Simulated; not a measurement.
# CsHgFe3, HSE06: a self-consistent calculation at fixed positions

Program: an electronic-structure code (development build), plane waves with its own PAW datasets. The cell is a known structure type with other elements put in, at an estimated volume. It was generated, and needn't be a real material.

## Input

Lengths are in Å, energies in eV and positions fractional. Keys for the starting density, mixing and convergence are left out.

```yaml
crystal:
  lattice:
    - [4.828728, 0.0, 0.0]
    - [0.0, 4.828728, 0.0]
    - [0.0, 0.0, 4.828728]
  atoms:
    - { symbol: Cs, position: [0.0, 0.0, 0.0] }
    - { symbol: Hg, position: [0.5, 0.5, 0.5] }
    - { symbol: Fe, position: [0.0, 0.5, 0.5] }
    - { symbol: Fe, position: [0.5, 0.0, 0.5] }
    - { symbol: Fe, position: [0.5, 0.5, 0.0] }
kpoints:
  mp_grid: { grid: [2, 2, 2], shift: [0, 0, 0] }
magnetization:
  spin_polarized: false
scf:
  occupations: { method: fermi_dirac, width: 0.0579 }
hamiltonian:
  pseudopotentials: { kind: paw }
  xc: hse06
basis:
  ecutwfc: 420
```

## Result

The hybrid ran on the mesh above. Its free energy and density were then corrected to a 4×4×4 mesh, by adding the change that a PBE run showed between the two meshes.

- Free energy: -32913.9588 eV per cell, -6582.7918 eV per atom (its zero depends on the PAW datasets)
- Valence electrons: 77
- k-points at the start of the run: 4
- Spin: not polarised

Electrons near each atom are the smooth valence density's integral over a sphere (radii in Å: Cs 1.40, Hg 1.40, Fe 1.40). The spheres may overlap, only waves up to 11 Å⁻¹ are summed, and the values aren't ionic charges.

| Atom | Electrons |
|---|---|
| Cs 1 | 6.69 |
| Hg 2 | 19.17 |
| Fe 3 | 15.41 |
| Fe 4 | 15.41 |
| Fe 5 | 15.41 |

Long-wave Fourier components of the smooth valence density, as its integral over the cell times exp(-iG·r), in electrons:

| h k l | d, Å | Re | Im |
|---|---|---|---|
| 0 0 1 | 4.829 | -24.7 | 0.00 |
| 0 1 0 | 4.829 | -24.7 | 0.00 |
| 1 0 0 | 4.829 | -24.7 | 0.00 |
| 0 1 1 | 3.414 | 5.37 | 0.00 |
| 0 1 -1 | 3.414 | 5.37 | 0.00 |
| 1 0 1 | 3.414 | 5.37 | 0.00 |
| 1 0 -1 | 3.414 | 5.37 | 0.00 |
| 1 1 0 | 3.414 | 5.37 | 0.00 |
| 1 -1 0 | 3.414 | 5.37 | 0.00 |
| 1 1 1 | 2.788 | 23.8 | 0.00 |
| 1 1 -1 | 2.788 | 23.8 | 0.00 |
| 1 -1 1 | 2.788 | 23.8 | 0.00 |
| 1 -1 -1 | 2.788 | 23.8 | 0.00 |
| 0 0 2 | 2.414 | 41.3 | 0.00 |

This state isn't known to be the ground state.
